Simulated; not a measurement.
# Pb2HgAl2, PBE: a self-consistent calculation at fixed positions

Program: an electronic-structure code (development build), plane waves with its own PAW datasets. The cell is a known structure type with other elements put in, then strained and with its atoms displaced. It was generated, and needn't be a real material.

## Input

Lengths are in Å, energies in eV and positions fractional. Keys for the starting density, mixing and convergence are left out.

```yaml
crystal:
  lattice:
    - [0.010401, 4.300646, 0.021624]
    - [4.384199, 0.010401, 0.118036]
    - [2.049226, 2.128397, -5.350969]
  atoms:
    - { symbol: Pb, position: [0.377288, 0.379102, 0.21829] }
    - { symbol: Pb, position: [0.617953, 0.631427, 0.751394] }
    - { symbol: Hg, position: [0.020364, 0.999534, 0.009093] }
    - { symbol: Al, position: [0.739242, 0.226558, 0.51813] }
    - { symbol: Al, position: [0.240241, 0.736334, 0.507332] }
kpoints:
  mp_grid: { grid: [5, 4, 4], shift: [0.5, 0.0, 0.0] }
magnetization:
  spin_polarized: false
scf:
  occupations: { method: fermi_dirac, width: 0.0254 }
  lower_state_search: "off"
hamiltonian:
  pseudopotentials: { kind: paw }
  xc: pbe
basis:
  ecutwfc: 420
```

## Result

- Free energy: -38696.7252 eV per cell, -7739.3450 eV per atom (its zero depends on the PAW datasets)
- Energy extrapolated to zero smearing: -38696.7227 eV per cell
- Valence electrons: 54
- k-points at the start of the run: 42
- Spin: not polarised

Electrons near each atom are the smooth valence density's integral over a sphere (radii in Å: Pb 1.40, Hg 1.40, Al 1.40). The spheres may overlap, only waves up to 11 Å⁻¹ are summed, and the values aren't ionic charges.

| Atom | Electrons |
|---|---|
| Pb 1 | 12.44 |
| Pb 2 | 12.61 |
| Hg 3 | 18.62 |
| Al 4 | 2.32 |
| Al 5 | 2.33 |

Long-wave Fourier components of the smooth valence density, as its integral over the cell times exp(-iG·r), in electrons:

| h k l | d, Å | Re | Im |
|---|---|---|---|
| 0 0 1 | 5.415 | 15.8 | -0.48 |
| 0 1 0 | 4.139 | 1.76 | 0.51 |
| 1 0 0 | 4.010 | 1.10 | -2.14 |
| 0 1 1 | 3.986 | 0.24 | -1.74 |
| 1 0 1 | 3.983 | 0.41 | -4.36 |
| 1 1 1 | 3.075 | 26.7 | -1.24 |
| 1 -1 0 | 3.062 | 26.8 | -0.86 |
| 0 1 -1 | 2.863 | 21.0 | -0.46 |
| 1 0 -1 | 2.778 | 20.1 | -1.48 |
| 1 0 2 | 2.752 | 19.0 | -1.19 |
| 1 1 0 | 2.727 | 12.3 | -1.35 |
| 0 1 2 | 2.714 | 18.5 | -0.14 |
| 0 0 2 | 2.707 | -1.00 | -3.87 |
| 1 -1 1 | 2.701 | 12.6 | -2.06 |

This state isn't known to be the ground state.
